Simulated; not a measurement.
# ErS2AuSe4Ca2Sc2, PBE: a self-consistent calculation at fixed positions

Program: an electronic-structure code (development build), plane waves with its own PAW datasets. The cell is a stack of two films. It was generated, and needn't be a real material.

## Input

Lengths are in Å, energies in eV and positions fractional. Keys for the starting density, mixing and convergence are left out.

```yaml
crystal:
  lattice:
    - [4.00422, 0.003494, 0.012243]
    - [2.005134, 3.573236, -0.007866]
    - [0.066393, -0.087587, 21.925884]
  atoms:
    - { symbol: Er, position: [0.03718, 0.208233, 0.095162] }
    - { symbol: S, position: [0.394106, 0.433533, 0.041775] }
    - { symbol: S, position: [0.733322, 0.813911, 0.180746] }
    - { symbol: Au, position: [0.358661, 0.520895, 0.274619] }
    - { symbol: Se, position: [0.18788, 0.659472, 0.371178] }
    - { symbol: Se, position: [0.143879, 0.71941, 0.721708] }
    - { symbol: Se, position: [0.616018, 0.029783, 0.539938] }
    - { symbol: Se, position: [0.422476, 0.125191, 0.866114] }
    - { symbol: Ca, position: [0.18871, 0.667788, 0.594964] }
    - { symbol: Ca, position: [0.177374, 0.662784, 0.921454] }
    - { symbol: Sc, position: [0.859957, 0.388758, 0.440437] }
    - { symbol: Sc, position: [0.813308, 0.385726, 0.784211] }
kpoints:
  mp_grid: { grid: [5, 5, 1], shift: [0.0, 0.0, 0.5] }
magnetization:
  spin_polarized: false
scf:
  occupations: { method: fermi_dirac }
  lower_state_search: "off"
hamiltonian:
  pseudopotentials: { kind: paw }
  xc: pbe
basis:
  ecutwfc: 420
```

## Result

- Free energy: -56833.8189 eV per cell, -4736.1516 eV per atom (its zero depends on the PAW datasets)
- Energy extrapolated to zero smearing: -56833.4302 eV per cell
- Valence electrons: 159
- k-points at the start of the run: 13
- Spin: not polarised

Electrons near each atom are the smooth valence density's integral over a sphere (radii in Å: Er 1.40, S 1.32, Au 1.40, Se 1.40, Ca 1.40, Sc 1.40). The spheres may overlap, only waves up to 11 Å⁻¹ are summed, and the values aren't ionic charges.

| Atom | Electrons |
|---|---|
| Er 1 | 20.07 |
| S 2 | 5.53 |
| S 3 | 5.13 |
| Au 4 | 17.79 |
| Se 5 | 15.34 |
| Se 6 | 15.12 |
| Se 7 | 15.24 |
| Se 8 | 15.32 |
| Ca 9 | 8.75 |
| Ca 10 | 8.77 |
| Sc 11 | 9.38 |
| Sc 12 | 9.45 |

Long-wave Fourier components of the smooth valence density, as its integral over the cell times exp(-iG·r), in electrons:

| h k l | d, Å | Re | Im |
|---|---|---|---|
| 0 0 1 | 21.925 | -2.48 | -1.07 |
| 0 0 2 | 10.963 | -5.13 | 7.20 |
| 0 0 3 | 7.308 | -9.56 | -9.52 |
| 0 0 4 | 5.481 | -10.9 | -25.0 |
| 0 0 5 | 4.385 | -25.0 | 6.53 |
| 0 0 6 | 3.654 | -38.0 | -17.7 |
| 0 1 0 | 3.571 | -16.6 | 0.91 |
| 0 1 -1 | 3.529 | 10.3 | -37.6 |
| 0 1 1 | 3.521 | 0.86 | -6.89 |
| 1 1 0 | 3.495 | 13.9 | 25.7 |
| 1 0 0 | 3.490 | 8.89 | -30.4 |
| 1 1 1 | 3.453 | -14.1 | -29.4 |
| 1 0 1 | 3.452 | 0.84 | -10.0 |
| 1 1 -1 | 3.451 | -0.76 | -11.8 |

This state isn't known to be the ground state.
